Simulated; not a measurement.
# Ge2Cr2S2, r2SCANh: a self-consistent calculation at fixed positions

Program: an electronic-structure code (development build), plane waves with its own PAW datasets. The cell is a known structure type with other elements put in, at an estimated volume. It was generated, and needn't be a real material.

## Input

Lengths are in Å, energies in eV and positions fractional. Keys for the starting density, mixing and convergence are left out.

```yaml
crystal:
  lattice:
    - [3.46077716, 0.0, 0.0]
    - [0.0, 3.46077716, 0.0]
    - [0.0, 0.0, 7.66931235]
  atoms:
    - { symbol: Ge, position: [0.0, 0.0, 0.0], spin: 0.0 }
    - { symbol: Ge, position: [0.5, 0.5, 0.0], spin: 0.0 }
    - { symbol: Cr, position: [0.0, 0.5, 0.277], spin: 3.0 }
    - { symbol: Cr, position: [0.5, 0.0, 0.723], spin: -3.0 }
    - { symbol: S, position: [0.0, 0.5, 0.622], spin: 0.0 }
    - { symbol: S, position: [0.5, 0.0, 0.378], spin: 0.0 }
kpoints:
  mp_grid: { grid: [3, 3, 1], shift: [0, 0, 0] }
magnetization:
  spin_polarized: true
scf:
  occupations: { method: fermi_dirac }
hamiltonian:
  pseudopotentials: { kind: paw }
  xc: r2scanh
basis:
  ecutwfc: 500
```

## Result

The hybrid ran on the mesh above. Its free energy and density were then corrected to a 5×5×3 mesh, by adding the change that an r2SCAN run showed between the two meshes.

- Free energy: -17181.0810 eV per cell, -2863.5135 eV per atom (its zero depends on the PAW datasets)
- Valence electrons: 68
- k-points at the start of the run: 3
- Spin: collinear
- Total spin moment of the cell: about 0.4 μB

Electrons near each atom are the smooth valence density's integral over a sphere (radii in Å: Ge 1.40, Cr 1.40, S 1.32). The spheres may overlap, only waves up to 11 Å⁻¹ are summed, and the values aren't ionic charges. The spin moments are the program's own, from other spheres that don't overlap.

| Atom | Electrons | Spin moment, μB |
|---|---|---|
| Ge 1 | 13.35 | 0.07 |
| Ge 2 | 13.35 | 0.07 |
| Cr 3 | 13.16 | 3.25 |
| Cr 4 | 13.16 | -3.15 |
| S 5 | 5.37 | 0.20 |
| S 6 | 5.37 | -0.20 |

Long-wave Fourier components of the smooth valence density, as its integral over the cell times exp(-iG·r), in electrons:

| h k l | d, Å | Re | Im |
|---|---|---|---|
| 0 0 1 | 7.669 | 14.0 | 0.00 |
| 0 0 2 | 3.835 | 1.88 | 0.02 |
| 0 1 1 | 3.155 | 0.01 | 15.1 |
| 0 1 -1 | 3.155 | 0.01 | -15.1 |
| 1 0 1 | 3.155 | -0.01 | -15.1 |
| 1 0 -1 | 3.155 | -0.01 | 15.1 |
| 0 1 2 | 2.569 | 0.01 | -1.67 |
| 0 1 -2 | 2.569 | 0.01 | 1.67 |
| 1 0 2 | 2.569 | -0.01 | 1.67 |
| 1 0 -2 | 2.569 | -0.01 | -1.67 |
| 0 0 3 | 2.556 | 28.1 | 0.02 |
| 1 1 0 | 2.447 | -2.55 | 0.00 |
| 1 -1 0 | 2.447 | -2.55 | 0.00 |
| 1 1 1 | 2.331 | 21.1 | 0.01 |

This state isn't known to be the ground state. A hybrid can settle in a wrong state on a partly filled d or f shell, so these values are doubtful.
